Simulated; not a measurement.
# La2Ni2O6, revPBE +U: a self-consistent calculation at fixed positions

Program: an electronic-structure code (development build), plane waves with its own PAW datasets. The cell is strained, with displaced atoms. It was generated, and needn't be a real material.

## Input

Lengths are in Å, energies in eV and positions fractional. Keys for the starting density, mixing and convergence are left out.

```yaml
crystal:
  lattice:
    - [2.765083, 1.616733, 4.425681]
    - [-2.702246, 1.589299, 4.396337]
    - [0.00766, -3.160865, 4.394727]
  atoms:
    - { symbol: La, position: [0.255221, 0.248687, 0.253655] }
    - { symbol: La, position: [0.760993, 0.744457, 0.743135] }
    - { symbol: Ni, position: [0.990267, 0.985697, 0.003518] }
    - { symbol: Ni, position: [0.48707, 0.511698, 0.502985] }
    - { symbol: O, position: [0.789641, 0.704725, 0.256507] }
    - { symbol: O, position: [0.252609, 0.793674, 0.699295] }
    - { symbol: O, position: [0.699875, 0.247112, 0.793799] }
    - { symbol: O, position: [0.201325, 0.300973, 0.744517] }
    - { symbol: O, position: [0.754605, 0.211599, 0.285656] }
    - { symbol: O, position: [0.294529, 0.766912, 0.18791] }
kpoints:
  mp_grid: { grid: [4, 4, 4], shift: [0.5, 0.0, 0.0] }
magnetization:
  spin_polarized: true
  magnetic_field: -66.31
scf:
  occupations: { method: fermi_dirac }
hamiltonian:
  pseudopotentials: { kind: paw }
  xc: revpbe
  hubbard: { projectors: atomic, sites: [{ species: Ni, l: d, u_eff: 2.21 }] }
basis:
  ecutwfc: 420
```

## Result

- Free energy: -27616.8955 eV per cell, -2761.6895 eV per atom (its zero depends on the PAW datasets)
- Energy extrapolated to zero smearing: -27616.8690 eV per cell
- Valence electrons: 94
- k-points at the start of the run: 32
- Spin: collinear
- Total spin moment of the cell: about -2.0 μB

Electrons near each atom are the smooth valence density's integral over a sphere (radii in Å: La 1.40, Ni 1.38, O 0.95). The spheres may overlap, only waves up to 11 Å⁻¹ are summed, and the values aren't ionic charges. The spin moments are the program's own, from other spheres that don't overlap.

| Atom | Electrons | Spin moment, μB |
|---|---|---|
| La 1 | 8.14 | 0.00 |
| La 2 | 8.15 | 0.00 |
| Ni 3 | 18.50 | -0.95 |
| Ni 4 | 18.52 | -0.90 |
| O 5 | 5.69 | -0.01 |
| O 6 | 5.71 | -0.01 |
| O 7 | 5.68 | 0.01 |
| O 8 | 5.67 | 0.00 |
| O 9 | 5.65 | 0.01 |
| O 10 | 5.67 | -0.01 |

Long-wave Fourier components of the smooth valence density, as its integral over the cell times exp(-iG·r), in electrons:

| h k l | d, Å | Re | Im |
|---|---|---|---|
| 1 0 0 | 4.498 | 0.13 | -0.28 |
| 0 0 1 | 4.472 | -0.22 | 0.01 |
| 0 1 0 | 4.438 | 0.01 | 2.47 |
| 1 1 1 | 4.405 | -0.12 | 2.10 |
| 1 1 0 | 3.877 | 27.2 | 1.94 |
| 1 0 1 | 3.852 | 27.5 | 1.70 |
| 0 1 1 | 3.841 | 27.6 | -1.11 |
| 1 0 -1 | 2.758 | 22.9 | 2.00 |
| 0 1 -1 | 2.734 | 23.9 | 1.25 |
| 1 -1 0 | 2.733 | 22.9 | 0.99 |
| 2 1 1 | 2.731 | 24.5 | 2.06 |
| 1 1 2 | 2.706 | 24.4 | -0.20 |
| 1 2 1 | 2.700 | 23.9 | 1.77 |
| 2 1 0 | 2.350 | -8.49 | 1.50 |

This state isn't known to be the ground state.
